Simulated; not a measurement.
# Pb2Sb2O4Cl2, r2SCAN: a self-consistent calculation at fixed positions

Program: an electronic-structure code (development build), plane waves with its own PAW datasets. The cell is strained, with displaced atoms. It was generated, and needn't be a real material.

## Input

Lengths are in Å, energies in eV and positions fractional. Keys for the starting density, mixing and convergence are left out.

```yaml
crystal:
  lattice:
    - [5.51511, 0.006752, -0.041318]
    - [2.750177, -6.058797, 0.053761]
    - [0.040175, 0.066221, -5.374477]
  atoms:
    - { symbol: Pb, position: [0.357479, 0.257637, 0.763655] }
    - { symbol: Pb, position: [0.623702, 0.756503, 0.25165] }
    - { symbol: Sb, position: [0.076066, 0.847536, 0.744669] }
    - { symbol: Sb, position: [0.922585, 0.154625, 0.238426] }
    - { symbol: O, position: [0.222477, 0.993999, 0.003813] }
    - { symbol: O, position: [0.797803, 0.989299, 0.487847] }
    - { symbol: O, position: [0.775535, 0.999239, 0.020866] }
    - { symbol: O, position: [0.211161, 0.998701, 0.498778] }
    - { symbol: Cl, position: [0.742716, 0.508912, 0.753059] }
    - { symbol: Cl, position: [0.243889, 0.505567, 0.245532] }
kpoints:
  mp_grid: { grid: [4, 3, 4], shift: [0.5, 0.0, 0.5] }
magnetization:
  spin_polarized: false
scf:
  occupations: { method: cold, width: 0.0124 }
  lower_state_search: "off"
hamiltonian:
  pseudopotentials: { kind: paw }
  xc: r2scan
basis:
  ecutwfc: 500
```

## Result

- Free energy: -41284.6664 eV per cell, -4128.4666 eV per atom (its zero depends on the PAW datasets)
- Energy extrapolated to zero smearing: -41284.6664 eV per cell
- Valence electrons: 96
- k-points at the start of the run: 24
- Spin: not polarised

Electrons near each atom are the smooth valence density's integral over a sphere (radii in Å: Pb 1.40, Sb 1.40, O 0.95, Cl 1.28). The spheres may overlap, only waves up to 11 Å⁻¹ are summed, and the values aren't ionic charges.

| Atom | Electrons |
|---|---|
| Pb 1 | 11.75 |
| Pb 2 | 11.81 |
| Sb 3 | 13.44 |
| Sb 4 | 13.59 |
| O 5 | 5.81 |
| O 6 | 5.80 |
| O 7 | 5.80 |
| O 8 | 5.79 |
| Cl 9 | 6.23 |
| Cl 10 | 6.23 |

Long-wave Fourier components of the smooth valence density, as its integral over the cell times exp(-iG·r), in electrons:

| h k l | d, Å | Re | Im |
|---|---|---|---|
| 0 1 0 | 6.061 | 24.8 | 1.15 |
| 0 0 1 | 5.373 | 1.50 | -1.40 |
| 1 0 0 | 5.024 | 11.4 | -0.79 |
| 1 1 0 | 5.016 | 9.73 | -0.22 |
| 0 1 -1 | 4.070 | -1.30 | -0.06 |
| 0 1 1 | 3.972 | 1.02 | -3.86 |
| 1 0 1 | 3.714 | 13.6 | 0.09 |
| 1 1 1 | 3.673 | -12.4 | -0.25 |
| 1 1 -1 | 3.660 | 10.9 | 0.48 |
| 1 0 -1 | 3.627 | -15.6 | -0.36 |
| 1 -1 0 | 3.263 | 18.3 | 1.05 |
| 1 2 0 | 3.256 | 16.9 | -0.14 |
| 0 2 0 | 3.030 | 3.89 | 1.82 |
| 1 -1 1 | 2.825 | 32.2 | 2.04 |

This state isn't known to be the ground state.
